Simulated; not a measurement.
# Br12Ir4, PBEsol: a self-consistent calculation at fixed positions

Program: an electronic-structure code (development build), plane waves with its own PAW datasets. The cell is a known structure type with other elements put in, then strained and with its atoms displaced. It was generated, and needn't be a real material.

## Input

Lengths are in Å, energies in eV and positions fractional. Keys for the starting density, mixing and convergence are left out.

```yaml
crystal:
  lattice:
    - [-3.453887, 4.984804, -0.035179]
    - [3.787355, 0.161588, 11.149561]
    - [3.724434, 5.176476, 0.097141]
  atoms:
    - { symbol: Br, position: [0.275294, 0.088128, 0.429396] }
    - { symbol: Br, position: [0.780032, 0.07527, 0.975888] }
    - { symbol: Br, position: [0.974414, 0.429744, 0.807767] }
    - { symbol: Br, position: [0.46831, 0.417005, 0.267974] }
    - { symbol: Br, position: [0.73427, 0.93616, 0.552287] }
    - { symbol: Br, position: [0.189545, 0.925166, 0.012328] }
    - { symbol: Br, position: [0.022345, 0.576441, 0.196624] }
    - { symbol: Br, position: [0.51606, 0.569939, 0.729475] }
    - { symbol: Ir, position: [0.053542, 0.085883, 0.204677] }
    - { symbol: Ir, position: [0.211048, 0.414176, 0.035008] }
    - { symbol: Ir, position: [0.980856, 0.913611, 0.77909] }
    - { symbol: Ir, position: [0.804162, 0.593808, 0.937821] }
    - { symbol: Br, position: [0.337903, 0.250685, 0.891841] }
    - { symbol: Br, position: [0.891198, 0.246845, 0.358335] }
    - { symbol: Br, position: [0.656094, 0.750739, 0.105051] }
    - { symbol: Br, position: [0.103101, 0.752202, 0.636759] }
kpoints:
  mp_grid: { grid: [3, 2, 3], shift: [0.5, 0.5, 0.0] }
magnetization:
  spin_polarized: false
scf:
  occupations: { method: cold, width: 0.202 }
  lower_state_search: "off"
hamiltonian:
  pseudopotentials: { kind: paw }
  xc: pbesol
basis:
  ecutwfc: 420
```

## Result

- Free energy: -80036.7021 eV per cell, -5002.2939 eV per atom (its zero depends on the PAW datasets)
- Energy extrapolated to zero smearing: -80036.7021 eV per cell
- Valence electrons: 152
- k-points at the start of the run: 9
- Spin: not polarised

Electrons near each atom are the smooth valence density's integral over a sphere (radii in Å: Br 1.40, Ir 1.40). The spheres may overlap, only waves up to 11 Å⁻¹ are summed, and the values aren't ionic charges.

| Atom | Electrons |
|---|---|
| Br 1 | 6.31 |
| Br 2 | 6.05 |
| Br 3 | 6.23 |
| Br 4 | 6.12 |
| Br 5 | 6.24 |
| Br 6 | 6.31 |
| Br 7 | 6.12 |
| Br 8 | 6.25 |
| Ir 9 | 16.23 |
| Ir 10 | 16.23 |
| Ir 11 | 16.22 |
| Ir 12 | 16.13 |
| Br 13 | 6.27 |
| Br 14 | 6.15 |
| Br 15 | 6.16 |
| Br 16 | 6.32 |

Long-wave Fourier components of the smooth valence density, as the integral over the cell of the density times exp(-iG·r), in electrons:

| h k l | d, Å | Re | Im |
|---|---|---|---|
| 0 1 0 | 11.077 | 0.57 | -0.43 |
| 0 1 1 | 5.851 | -41.8 | -1.91 |
| 0 0 1 | 5.745 | 38.9 | 2.40 |
| 1 -1 0 | 5.563 | 38.9 | -3.22 |
| 0 2 0 | 5.539 | 29.1 | -1.24 |
| 1 0 0 | 5.503 | 40.0 | -3.37 |
| 1 0 1 | 5.075 | 1.30 | 0.13 |
| 0 2 1 | 4.745 | -3.11 | 1.55 |
| 1 1 1 | 4.632 | -31.5 | 1.08 |
| 1 -1 1 | 4.596 | 27.8 | -0.52 |
| 0 1 -1 | 4.579 | 3.10 | 1.69 |
| 1 -2 0 | 4.569 | -3.52 | -1.09 |
| 1 1 0 | 4.470 | -1.96 | 1.37 |
| 1 2 1 | 3.762 | -0.02 | 0.47 |

This state isn't known to be the ground state.
